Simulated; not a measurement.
# LuPb2C4Br, Hartree-Fock: a self-consistent calculation at fixed positions

Program: an electronic-structure code (development build), plane waves with its own PAW datasets. The cell is a known structure type with other elements put in, at an estimated volume. It was generated, and needn't be a real material.

## Input

Lengths are in Å, energies in eV and positions fractional. Keys for the starting density, mixing and convergence are left out.

```yaml
crystal:
  lattice:
    - [3.871923, 0.0, 0.0]
    - [0.0, 3.871923, 0.0]
    - [0.0, 0.0, 9.193902]
  atoms:
    - { symbol: Lu, position: [0.0, 0.0, 0.0] }
    - { symbol: Pb, position: [0.5, 0.5, 0.7293] }
    - { symbol: Pb, position: [0.5, 0.5, 0.2707] }
    - { symbol: C, position: [0.5, 0.0, 0.854] }
    - { symbol: C, position: [0.0, 0.5, 0.854] }
    - { symbol: C, position: [0.5, 0.0, 0.146] }
    - { symbol: C, position: [0.0, 0.5, 0.146] }
    - { symbol: Br, position: [0.0, 0.0, 0.5] }
kpoints:
  mp_grid: { grid: [3, 3, 1], shift: [0, 0, 0] }
magnetization:
  spin_polarized: false
scf:
  occupations: { method: fermi_dirac, width: 0.0528 }
hamiltonian:
  pseudopotentials: { kind: paw }
  xc: hf
basis:
  ecutwfc: 420
```

## Result

The hybrid ran on the mesh above. Its free energy and density were then corrected to a 5×5×2 mesh, by adding the change that a PBE run showed between the two meshes.

- Free energy: -41854.8481 eV per cell, -5231.8560 eV per atom (its zero depends on the PAW datasets)
- Valence electrons: 76
- k-points at the start of the run: 3
- Spin: not polarised

Electrons near each atom are the smooth valence density's integral over a sphere (radii in Å: Lu 1.40, Pb 1.40, C 1.06, Br 1.40). The spheres may overlap, only waves up to 11 Å⁻¹ are summed, and the values aren't ionic charges.

| Atom | Electrons |
|---|---|
| Lu 1 | 23.29 |
| Pb 2 | 12.14 |
| Pb 3 | 12.14 |
| C 4 | 3.52 |
| C 5 | 3.52 |
| C 6 | 3.52 |
| C 7 | 3.52 |
| Br 8 | 6.14 |

Long-wave Fourier components of the smooth valence density, as its integral over the cell times exp(-iG·r), in electrons:

| h k l | d, Å | Re | Im |
|---|---|---|---|
| 0 0 1 | 9.194 | 23.1 | 0.00 |
| 0 0 2 | 4.597 | 2.54 | 0.00 |
| 0 1 0 | 3.872 | 5.33 | 0.00 |
| 1 0 0 | 3.872 | 5.33 | 0.00 |
| 0 1 1 | 3.568 | 17.2 | 0.00 |
| 0 1 -1 | 3.568 | 17.2 | 0.00 |
| 1 0 1 | 3.568 | 17.2 | 0.00 |
| 1 0 -1 | 3.568 | 17.2 | 0.00 |
| 0 0 3 | 3.065 | 11.7 | 0.00 |
| 0 1 2 | 2.961 | 34.1 | 0.00 |
| 0 1 -2 | 2.961 | 34.1 | 0.00 |
| 1 0 2 | 2.961 | 34.1 | 0.00 |
| 1 0 -2 | 2.961 | 34.1 | 0.00 |
| 1 1 0 | 2.738 | 23.8 | 0.00 |

This state isn't known to be the ground state.
